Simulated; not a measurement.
# S8Sc3, r2SCAN: a self-consistent calculation at fixed positions

Program: an electronic-structure code (development build), plane waves with its own PAW datasets. The cell is a crystal's, with a point defect. It was generated, and needn't be a real material.

## Input

Lengths are in Å, energies in eV and positions fractional. Keys for the starting density, mixing and convergence are left out.

```yaml
crystal:
  lattice:
    - [1.794417, 3.180324, -4.350797]
    - [-4.122713, 6.548937, -0.09093]
    - [4.052047, -0.100772, 4.477143]
  atoms:
    - { symbol: S, position: [0.397429, 0.113649, 0.904226] }
    - { symbol: S, position: [0.409924, 0.593704, 0.887307] }
    - { symbol: S, position: [0.913648, 0.345039, 0.423646] }
    - { symbol: S, position: [0.949918, 0.853824, 0.392091] }
    - { symbol: S, position: [0.112525, 0.11484, 0.606922] }
    - { symbol: S, position: [0.073587, 0.663914, 0.59167] }
    - { symbol: S, position: [0.613866, 0.396279, 0.089815] }
    - { symbol: S, position: [0.653129, 0.907651, 0.099904] }
    - { symbol: Sc, position: [0.017306, 0.507632, 0.051316] }
    - { symbol: Sc, position: [0.471604, 0.242297, 0.439421] }
    - { symbol: Sc, position: [0.47945, 0.752163, 0.507703] }
kpoints:
  mp_grid: { grid: [4, 3, 4], shift: [0.0, 0.5, 0.0] }
magnetization:
  spin_polarized: false
scf:
  occupations: { method: fermi_dirac, width: 0.0295 }
  lower_state_search: "off"
hamiltonian:
  pseudopotentials: { kind: paw }
  xc: r2scan
basis:
  ecutwfc: 500
```

## Result

- Free energy: -13666.4100 eV per cell, -1242.4009 eV per atom (its zero depends on the PAW datasets)
- Energy extrapolated to zero smearing: -13666.3982 eV per cell
- Valence electrons: 81
- k-points at the start of the run: 26
- Spin: not polarised

Electrons near each atom are the smooth valence density's integral over a sphere (radii in Å: S 1.32, Sc 1.40). The spheres may overlap, only waves up to 11 Å⁻¹ are summed, and the values aren't ionic charges.

| Atom | Electrons |
|---|---|
| S 1 | 5.82 |
| S 2 | 5.59 |
| S 3 | 5.51 |
| S 4 | 5.98 |
| S 5 | 5.87 |
| S 6 | 5.67 |
| S 7 | 5.62 |
| S 8 | 5.68 |
| Sc 9 | 9.30 |
| Sc 10 | 9.25 |
| Sc 11 | 9.27 |

Long-wave Fourier components of the smooth valence density, as its integral over the cell times exp(-iG·r), in electrons:

| h k l | d, Å | Re | Im |
|---|---|---|---|
| 0 1 0 | 7.007 | -7.72 | 0.52 |
| 0 0 1 | 5.363 | -8.73 | -4.99 |
| 1 0 0 | 5.177 | -6.26 | -3.35 |
| 0 1 -1 | 5.054 | -5.87 | -3.59 |
| 1 1 -1 | 4.710 | -13.3 | 0.34 |
| 1 1 0 | 4.641 | -7.20 | 2.54 |
| 1 0 -1 | 4.388 | -8.16 | 4.82 |
| 1 -1 0 | 3.809 | -5.99 | -2.01 |
| 0 1 1 | 3.750 | -10.4 | 0.83 |
| 1 2 -1 | 3.559 | -9.86 | 1.62 |
| 0 2 0 | 3.504 | -6.18 | -1.19 |
| 0 2 -1 | 3.445 | 12.2 | -0.65 |
| 1 0 1 | 3.292 | 10.5 | 2.00 |
| 1 2 0 | 3.223 | 1.67 | 2.78 |

This state isn't known to be the ground state.
